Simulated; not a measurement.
# N2H8F2, r2SCAN: a self-consistent calculation at fixed positions

Program: an electronic-structure code (development build), plane waves with its own PAW datasets. The cell is a slab in vacuum. It was generated, and needn't be a real material.

## Input

Lengths are in Å, energies in eV and positions fractional. Keys for the starting density, mixing and convergence are left out.

```yaml
crystal:
  lattice:
    - [4.26215, 0.0, 0.0]
    - [0.11266, 7.041866, 0.0]
    - [0.0, 0.0, 19.82160551]
  atoms:
    - { symbol: "N", position: [0.386979, 0.368609, 0.50761993] }
    - { symbol: "N", position: [0.883323, 0.87071, 0.57090538] }
    - { symbol: H, position: [0.383006, 0.223954, 0.50882592] }
    - { symbol: H, position: [0.880746, 0.726779, 0.571175] }
    - { symbol: H, position: [0.189238, 0.416349, 0.53094318] }
    - { symbol: H, position: [0.393028, 0.920933, 0.428825] }
    - { symbol: H, position: [0.572073, 0.417477, 0.53160338] }
    - { symbol: H, position: [0.067439, 0.917608, 0.54851705] }
    - { symbol: H, position: [0.392349, 0.418282, 0.45951168] }
    - { symbol: H, position: [0.69418, 0.918519, 0.54740725] }
    - { symbol: F, position: [0.382652, 0.996582, 0.50861678] }
    - { symbol: F, position: [0.885425, 0.492903, 0.57113929] }
kpoints:
  mp_grid: { grid: [4, 3, 1], shift: [0.5, 0.5, 0.0] }
magnetization:
  spin_polarized: false
scf:
  occupations: { method: gaussian, width: 0.1347 }
  lower_state_search: "off"
hamiltonian:
  pseudopotentials: { kind: paw }
  xc: r2scan
efield:
  axis: 3
  dipole_correction: true
basis:
  ecutwfc: 500
```

## Result

- Free energy: -2514.8775 eV per cell, -209.5731 eV per atom (its zero depends on the PAW datasets)
- Energy extrapolated to zero smearing: -2514.8306 eV per cell
- Valence electrons: 32
- k-points at the start of the run: 6
- Spin: not polarised

Electrons near each atom are the smooth valence density's integral over a sphere (radii in Å: N 1.02, H 0.66, F 0.96). The spheres may overlap, only waves up to 11 Å⁻¹ are summed, and the values aren't ionic charges.

| Atom | Electrons |
|---|---|
| N 1 | 5.77 |
| N 2 | 5.48 |
| H 3 | 0.95 |
| H 4 | 0.96 |
| H 5 | 0.96 |
| H 6 | 0.39 |
| H 7 | 1.01 |
| H 8 | 1.08 |
| H 9 | 0.96 |
| H 10 | 1.04 |
| F 11 | 6.63 |
| F 12 | 6.70 |

Long-wave Fourier components of the smooth valence density, as its integral over the cell times exp(-iG·r), in electrons:

| h k l | d, Å | Re | Im |
|---|---|---|---|
| 0 0 1 | 19.822 | -30.1 | 6.72 |
| 0 0 2 | 9.911 | 25.1 | -12.0 |
| 0 1 0 | 7.042 | 0.06 | -0.12 |
| 0 1 1 | 6.636 | -1.84 | -0.86 |
| 0 1 -1 | 6.636 | 1.19 | 1.97 |
| 0 0 3 | 6.607 | -18.1 | 14.8 |
| 0 1 2 | 5.740 | 3.72 | 0.74 |
| 0 1 -2 | 5.740 | -1.55 | -4.16 |
| 0 0 4 | 4.955 | 10.7 | -14.9 |
| 0 1 3 | 4.818 | -5.24 | 0.40 |
| 0 1 -3 | 4.818 | 0.93 | 6.05 |
| 1 0 0 | 4.262 | -0.77 | -0.60 |
| 1 0 1 | 4.166 | -1.66 | 4.92 |
| 1 0 -1 | 4.166 | 4.73 | -2.34 |

This state isn't known to be the ground state.
